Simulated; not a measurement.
# Mg2Pb, PBE: a self-consistent calculation at fixed positions

Program: an electronic-structure code (development build), plane waves with its own PAW datasets. The cell is a crystal's, with a point defect. It was generated, and needn't be a real material.

## Input

Lengths are in Å, energies in eV and positions fractional. Keys for the starting density, mixing and convergence are left out.

```yaml
crystal:
  lattice:
    - [0.012142, 3.438044, 3.455217]
    - [3.434254, 0.015334, 3.452024]
    - [3.447148, 3.447746, 0.00244]
  atoms:
    - { symbol: Mg, position: [0.961363, 0.04253, 0.950792] }
    - { symbol: Pb, position: [0.190588, 0.406477, 0.188543] }
    - { symbol: Mg, position: [0.735392, 0.674291, 0.81279] }
kpoints:
  mp_grid: { grid: [5, 5, 5], shift: [0.0, 0.0, 0.0] }
magnetization:
  spin_polarized: false
scf:
  occupations: { method: fermi_dirac }
  lower_state_search: "off"
hamiltonian:
  pseudopotentials: { kind: paw }
  xc: pbe
basis:
  ecutwfc: 420
```

## Result

- Free energy: -15752.8461 eV per cell, -5250.9487 eV per atom (its zero depends on the PAW datasets)
- Energy extrapolated to zero smearing: -15752.8240 eV per cell
- Valence electrons: 34
- k-points at the start of the run: 63
- Spin: not polarised

Electrons near each atom are the smooth valence density's integral over a sphere (radii in Å: Mg 1.40, Pb 1.40). The spheres may overlap, only waves up to 11 Å⁻¹ are summed, and the values aren't ionic charges.

| Atom | Electrons |
|---|---|
| Mg 1 | 9.09 |
| Pb 2 | 12.20 |
| Mg 3 | 8.93 |

Long-wave Fourier components of the smooth valence density, as the integral over the cell of the density times exp(-iG·r), in electrons:

| h k l | d, Å | Re | Im |
|---|---|---|---|
| 1 1 1 | 3.985 | 11.1 | 3.85 |
| 0 0 1 | 3.981 | 14.2 | 0.80 |
| 1 0 0 | 3.966 | 10.5 | 0.81 |
| 0 1 0 | 3.961 | -4.03 | -0.39 |
| 1 1 0 | 3.452 | -5.79 | 0.68 |
| 1 0 1 | 3.435 | -6.92 | 0.32 |
| 0 1 1 | 3.435 | -7.00 | 4.49 |
| 1 1 2 | 2.438 | 17.3 | 3.13 |
| 2 1 1 | 2.437 | 17.4 | 5.77 |
| 1 0 -1 | 2.435 | 17.8 | 2.51 |
| 1 2 1 | 2.435 | 13.5 | -1.35 |
| 0 1 -1 | 2.433 | 10.6 | -4.10 |
| 1 -1 0 | 2.420 | 12.6 | 6.18 |
| 2 2 1 | 2.082 | -1.63 | 2.83 |

This state isn't known to be the ground state.
